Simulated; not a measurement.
# PtCoF6, r2SCAN +U: a self-consistent calculation at fixed positions

Program: an electronic-structure code (development build), plane waves with its own PAW datasets. The cell is strained, with displaced atoms. It was generated, and needn't be a real material.

## Input

Lengths are in Å, energies in eV and positions fractional. Keys for the starting density, mixing and convergence are left out.

```yaml
crystal:
  lattice:
    - [4.878274, -0.026065, 0.128072]
    - [-2.461711, 4.163867, -0.130777]
    - [0.13296, -2.838171, 4.613749]
  atoms:
    - { symbol: Pt, position: [0.99353, 0.984159, 0.990344] }
    - { symbol: Co, position: [0.50201, 0.004616, 0.506692] }
    - { symbol: F, position: [0.234401, 0.891484, 0.754819] }
    - { symbol: F, position: [0.865844, 0.110117, 0.749128] }
    - { symbol: F, position: [0.620741, 0.488226, 0.742889] }
    - { symbol: F, position: [0.769635, 0.128396, 0.237826] }
    - { symbol: F, position: [0.119053, 0.888593, 0.2663] }
    - { symbol: F, position: [0.366742, 0.511505, 0.248187] }
kpoints:
  mp_grid: { grid: [5, 5, 4], shift: [0.5, 0.0, 0.0] }
magnetization:
  spin_polarized: true
scf:
  occupations: { method: gaussian, width: 0.0116 }
hamiltonian:
  pseudopotentials: { kind: paw }
  xc: r2scan
  hubbard:
    projectors: all-electron-ortho-atomic
    sites: [{ species: Co, l: d, u: 5.51, j: 0.86 }]
basis:
  ecutwfc: 500
```

## Result

- Free energy: -22521.8583 eV per cell, -2815.2323 eV per atom (its zero depends on the PAW datasets)
- Energy extrapolated to zero smearing: -22521.8583 eV per cell
- Valence electrons: 77
- k-points at the start of the run: 51
- Spin: collinear
- Total spin moment of the cell: about 3.0 μB

Electrons near each atom are the smooth valence density's integral over a sphere (radii in Å: Pt 1.40, Co 1.39, F 0.96). The spheres may overlap, only waves up to 11 Å⁻¹ are summed, and the values aren't ionic charges. The spin moments are the program's own, from other spheres that don't overlap.

| Atom | Electrons | Spin moment, μB |
|---|---|---|
| Pt 1 | 18.38 | 0.04 |
| Co 2 | 17.41 | 2.50 |
| F 3 | 6.97 | 0.02 |
| F 4 | 6.79 | 0.02 |
| F 5 | 6.87 | 0.03 |
| F 6 | 6.90 | 0.02 |
| F 7 | 6.76 | 0.02 |
| F 8 | 6.82 | 0.02 |

Eigenvalues of the Hubbard occupation matrices (spin up; spin down):

- Co 2 3d: 0.97 0.98 1.00 1.00 1.00; 0.04 0.07 0.10 0.99 0.99

Long-wave Fourier components of the smooth valence density, as the integral over the cell of the density times exp(-iG·r), in electrons:

| h k l | d, Å | Re | Im |
|---|---|---|---|
| 0 0 1 | 4.563 | -0.80 | 1.43 |
| 1 0 0 | 4.034 | 0.50 | 0.75 |
| 0 1 -1 | 4.006 | -1.22 | -0.85 |
| 1 -1 0 | 3.965 | 0.63 | -0.99 |
| 1 -1 1 | 3.693 | 32.0 | 1.00 |
| 1 0 -1 | 3.526 | 30.0 | 1.43 |
| 0 1 0 | 3.500 | 30.9 | 0.30 |
| 1 0 1 | 2.687 | 16.6 | -0.04 |
| 0 1 -2 | 2.681 | 17.6 | -0.11 |
| 1 -1 -1 | 2.582 | 14.2 | 0.18 |
| 2 -1 0 | 2.437 | 5.99 | -0.91 |
| 1 -2 1 | 2.416 | 5.70 | -1.06 |
| 1 1 -1 | 2.396 | 7.57 | 1.20 |
| 1 -1 2 | 2.363 | -2.27 | 1.28 |

This state isn't known to be the ground state.
